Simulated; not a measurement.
# H4Se8, a composed functional: a self-consistent calculation at fixed positions

Program: an electronic-structure code (development build), plane waves with its own PAW datasets. The cell is a known structure type with other elements put in, at an estimated volume, with no exact symmetry. It was generated, and needn't be a real material.

## Input

Lengths are in Å, energies in eV and positions fractional. Keys for the starting density, mixing and convergence are left out.

```yaml
crystal:
  lattice:
    - [5.73370434, 0.00232278, -0.00064763]
    - [0.00232278, 5.72586911, 0.00318966]
    - [-0.00064763, 0.00318966, 5.72905271]
  atoms:
    - { symbol: H, position: [0.99425, 0.982323, 0.017269] }
    - { symbol: H, position: [0.504033, 0.988196, 0.519257] }
    - { symbol: H, position: [0.496163, 0.491145, 0.011317] }
    - { symbol: H, position: [0.969717, 0.48529, 0.491114] }
    - { symbol: Se, position: [0.368662, 0.406989, 0.37928] }
    - { symbol: Se, position: [0.114174, 0.593552, 0.862593] }
    - { symbol: Se, position: [0.858621, 0.119928, 0.602112] }
    - { symbol: Se, position: [0.582894, 0.898996, 0.09632] }
    - { symbol: Se, position: [0.624449, 0.627539, 0.624574] }
    - { symbol: Se, position: [0.882019, 0.411051, 0.120153] }
    - { symbol: Se, position: [0.11604, 0.889558, 0.380647] }
    - { symbol: Se, position: [0.414072, 0.147575, 0.881668] }
kpoints:
  mp_grid: { grid: [3, 3, 3], shift: [0.0, 0.0, 0.5] }
magnetization:
  spin_polarized: false
scf:
  occupations: { method: fermi_dirac }
  lower_state_search: "off"
hamiltonian:
  pseudopotentials: { kind: paw }
  xc:
    exchange: { pbe: { weight: 1.0, kappa: 0.917, mu: 0.1591 } }
    correlation: lda
basis:
  ecutwfc: 420
```

## Result

- Free energy: -43865.1314 eV per cell, -3655.4276 eV per atom (its zero depends on the PAW datasets)
- Energy extrapolated to zero smearing: -43865.0172 eV per cell
- Valence electrons: 132
- k-points at the start of the run: 14
- Spin: not polarised

Electrons near each atom are the smooth valence density's integral over a sphere (radii in Å: H 0.66, Se 1.40). The spheres may overlap, only waves up to 11 Å⁻¹ are summed, and the values aren't ionic charges.

| Atom | Electrons |
|---|---|
| H 1 | 0.48 |
| H 2 | 0.49 |
| H 3 | 0.50 |
| H 4 | 0.49 |
| Se 5 | 14.85 |
| Se 6 | 14.96 |
| Se 7 | 14.87 |
| Se 8 | 15.10 |
| Se 9 | 14.85 |
| Se 10 | 14.96 |
| Se 11 | 14.85 |
| Se 12 | 15.13 |

Long-wave Fourier components of the smooth valence density, as its integral over the cell times exp(-iG·r), in electrons:

| h k l | d, Å | Re | Im |
|---|---|---|---|
| 1 0 0 | 5.734 | -3.45 | 1.34 |
| 0 0 1 | 5.729 | -0.43 | 1.53 |
| 0 1 0 | 5.726 | -4.31 | -0.82 |
| 1 1 0 | 4.053 | -3.89 | 4.38 |
| 1 0 -1 | 4.053 | -0.55 | 2.28 |
| 1 0 1 | 4.052 | -8.81 | -2.69 |
| 0 1 1 | 4.052 | -0.60 | -3.16 |
| 1 -1 0 | 4.050 | -5.49 | 1.63 |
| 0 1 -1 | 4.048 | -1.95 | -0.65 |
| 1 1 1 | 3.310 | -42.4 | -2.86 |
| 1 -1 -1 | 3.308 | -32.7 | -2.94 |
| 1 1 -1 | 3.308 | -32.5 | 4.03 |
| 1 -1 1 | 3.306 | -36.2 | -3.82 |
| 2 0 0 | 2.867 | 13.3 | 0.34 |

This state isn't known to be the ground state.
